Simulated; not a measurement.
# Cs2Se6O2Zn2, r2SCAN: a self-consistent calculation at fixed positions

Program: an electronic-structure code (development build), plane waves with its own PAW datasets. The cell is a known structure type with other elements put in, then strained and with its atoms displaced. It was generated, and needn't be a real material.

## Input

Lengths are in Å, energies in eV and positions fractional. Keys for the starting density, mixing and convergence are left out.

```yaml
crystal:
  lattice:
    - [3.912145, 0.003118, -0.002116]
    - [1.950118, -7.492584, -0.010582]
    - [0.005586, -0.013162, -10.292241]
  atoms:
    - { symbol: Cs, position: [0.725363, 0.546591, 0.751488] }
    - { symbol: Cs, position: [0.283994, 0.467947, 0.224207] }
    - { symbol: Se, position: [0.311389, 0.239851, 0.942282] }
    - { symbol: Se, position: [0.61454, 0.761938, 0.442881] }
    - { symbol: Se, position: [0.572611, 0.781478, 0.079946] }
    - { symbol: Se, position: [0.456811, 0.2683, 0.557001] }
    - { symbol: O, position: [0.02805, 0.997202, 0.974777] }
    - { symbol: O, position: [0.970898, 0.972506, 0.480202] }
    - { symbol: Se, position: [0.057648, 0.910458, 0.737899] }
    - { symbol: Se, position: [0.910942, 0.111687, 0.242526] }
    - { symbol: Zn, position: [0.439931, 0.094501, 0.780508] }
    - { symbol: Zn, position: [0.581116, 0.936299, 0.27374] }
kpoints:
  mp_grid: { grid: [5, 3, 2], shift: [0.5, 0.5, 0.0] }
magnetization:
  spin_polarized: false
scf:
  occupations: { method: fermi_dirac }
  lower_state_search: "off"
hamiltonian:
  pseudopotentials: { kind: paw }
  xc: r2scan
basis:
  ecutwfc: 500
```

## Result

- Free energy: -52021.9773 eV per cell, -4335.1648 eV per atom (its zero depends on the PAW datasets)
- Energy extrapolated to zero smearing: -52021.8237 eV per cell
- Valence electrons: 150
- k-points at the start of the run: 16
- Spin: not polarised

Electrons near each atom are the smooth valence density's integral over a sphere (radii in Å: Cs 1.40, Se 1.40, O 0.95, Zn 1.40). The spheres may overlap, only waves up to 11 Å⁻¹ are summed, and the values aren't ionic charges.

| Atom | Electrons |
|---|---|
| Cs 1 | 6.72 |
| Cs 2 | 6.73 |
| Se 3 | 15.17 |
| Se 4 | 14.87 |
| Se 5 | 14.84 |
| Se 6 | 14.72 |
| O 7 | 5.24 |
| O 8 | 5.25 |
| Se 9 | 14.91 |
| Se 10 | 15.09 |
| Zn 11 | 11.85 |
| Zn 12 | 11.94 |

Long-wave Fourier components of the smooth valence density, as its integral over the cell times exp(-iG·r), in electrons:

| h k l | d, Å | Re | Im |
|---|---|---|---|
| 0 0 1 | 10.292 | 0.42 | -1.77 |
| 0 1 0 | 7.494 | 44.1 | -2.14 |
| 0 1 1 | 6.066 | 14.6 | -6.47 |
| 0 1 -1 | 6.051 | -9.29 | -3.18 |
| 0 0 2 | 5.146 | -9.45 | 2.22 |
| 0 1 2 | 4.247 | -13.1 | 7.87 |
| 0 1 -2 | 4.237 | -19.1 | -6.89 |
| 1 0 0 | 3.787 | -23.8 | 2.27 |
| 1 1 0 | 3.784 | -15.3 | 2.36 |
| 0 2 0 | 3.747 | -13.4 | 5.94 |
| 1 0 1 | 3.554 | 25.7 | -9.34 |
| 1 0 -1 | 3.553 | -16.5 | -16.7 |
| 1 1 1 | 3.553 | -17.5 | -8.26 |
| 1 1 -1 | 3.550 | 1.99 | -11.2 |

This state isn't known to be the ground state.
